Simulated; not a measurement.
# Tm2Si2O7Pr3In, r2SCAN: a self-consistent calculation at fixed positions

Program: an electronic-structure code (development build), plane waves with its own PAW datasets. The cell is a stack of two films. It was generated, and needn't be a real material.

## Input

Lengths are in Å, energies in eV and positions fractional. Keys for the starting density, mixing and convergence are left out.

```yaml
crystal:
  lattice:
    - [5.25073, -0.079193, -0.003345]
    - [0.217284, 4.761079, -0.013462]
    - [-0.006658, -0.029043, 10.442032]
  atoms:
    - { symbol: Tm, position: [0.224395, 0.758706, 0.330113] }
    - { symbol: Tm, position: [0.685553, 0.70753, 0.143257] }
    - { symbol: Si, position: [0.288218, 0.250676, 0.090463] }
    - { symbol: Si, position: [0.63298, 0.23606, 0.39402] }
    - { symbol: O, position: [0.366668, 0.009568, 0.18024] }
    - { symbol: O, position: [0.54574, 0.482829, 0.304692] }
    - { symbol: O, position: [0.784891, 0.332222, 0.505315] }
    - { symbol: O, position: [0.059408, 0.481016, 0.186515] }
    - { symbol: O, position: [0.461615, 0.011207, 0.44696] }
    - { symbol: O, position: [0.82249, 0.981702, 0.299051] }
    - { symbol: O, position: [0.474405, 0.431634, 0.010573] }
    - { symbol: Pr, position: [0.347782, 0.317143, 0.6258] }
    - { symbol: Pr, position: [0.335156, 0.812304, 0.867947] }
    - { symbol: Pr, position: [0.854391, 0.818206, 0.640532] }
    - { symbol: In, position: [0.862645, 0.28792, 0.86497] }
kpoints:
  mp_grid: { grid: [4, 4, 2], shift: [0.5, 0.0, 0.5] }
magnetization:
  spin_polarized: false
scf:
  occupations: { method: fermi_dirac }
  lower_state_search: standard
hamiltonian:
  pseudopotentials: { kind: paw }
  xc: r2scan
basis:
  ecutwfc: 500
```

## Result

- Free energy: -57568.9733 eV per cell, -3837.9316 eV per atom (its zero depends on the PAW datasets)
- Energy extrapolated to zero smearing: -57568.2310 eV per cell
- Valence electrons: 148
- k-points at the start of the run: 16
- Spin: not polarised

Electrons near each atom are the smooth valence density's integral over a sphere (radii in Å: Tm 1.40, Si 1.40, O 0.95, Pr 1.40, In 1.40). The spheres may overlap, only waves up to 11 Å⁻¹ are summed, and the values aren't ionic charges.

| Atom | Electrons |
|---|---|
| Tm 1 | 21.22 |
| Tm 2 | 21.15 |
| Si 3 | 6.15 |
| Si 4 | 8.25 |
| O 5 | 5.99 |
| O 6 | 6.00 |
| O 7 | 5.93 |
| O 8 | 5.74 |
| O 9 | 5.98 |
| O 10 | 5.77 |
| O 11 | 5.91 |
| Pr 12 | 10.49 |
| Pr 13 | 10.44 |
| Pr 14 | 10.42 |
| In 15 | 11.44 |

Long-wave Fourier components of the smooth valence density, as its integral over the cell times exp(-iG·r), in electrons:

| h k l | d, Å | Re | Im |
|---|---|---|---|
| 0 0 1 | 10.442 | -1.03 | -28.9 |
| 1 0 0 | 5.249 | -15.3 | 1.38 |
| 0 0 2 | 5.221 | -18.9 | -0.29 |
| 0 1 0 | 4.764 | -4.76 | 23.3 |
| 1 0 -1 | 4.692 | -0.51 | -1.69 |
| 1 0 1 | 4.688 | -7.08 | 18.0 |
| 0 1 -1 | 4.343 | -37.7 | 1.55 |
| 0 1 1 | 4.325 | 18.4 | 6.02 |
| 1 0 -2 | 3.704 | -28.4 | 0.34 |
| 1 0 2 | 3.700 | 11.5 | 11.2 |
| 1 1 0 | 3.582 | 6.82 | -8.05 |
| 0 1 -2 | 3.529 | -5.56 | -29.9 |
| 0 1 2 | 3.509 | -0.17 | -11.3 |
| 0 0 3 | 3.481 | -3.36 | 11.7 |

This state isn't known to be the ground state.
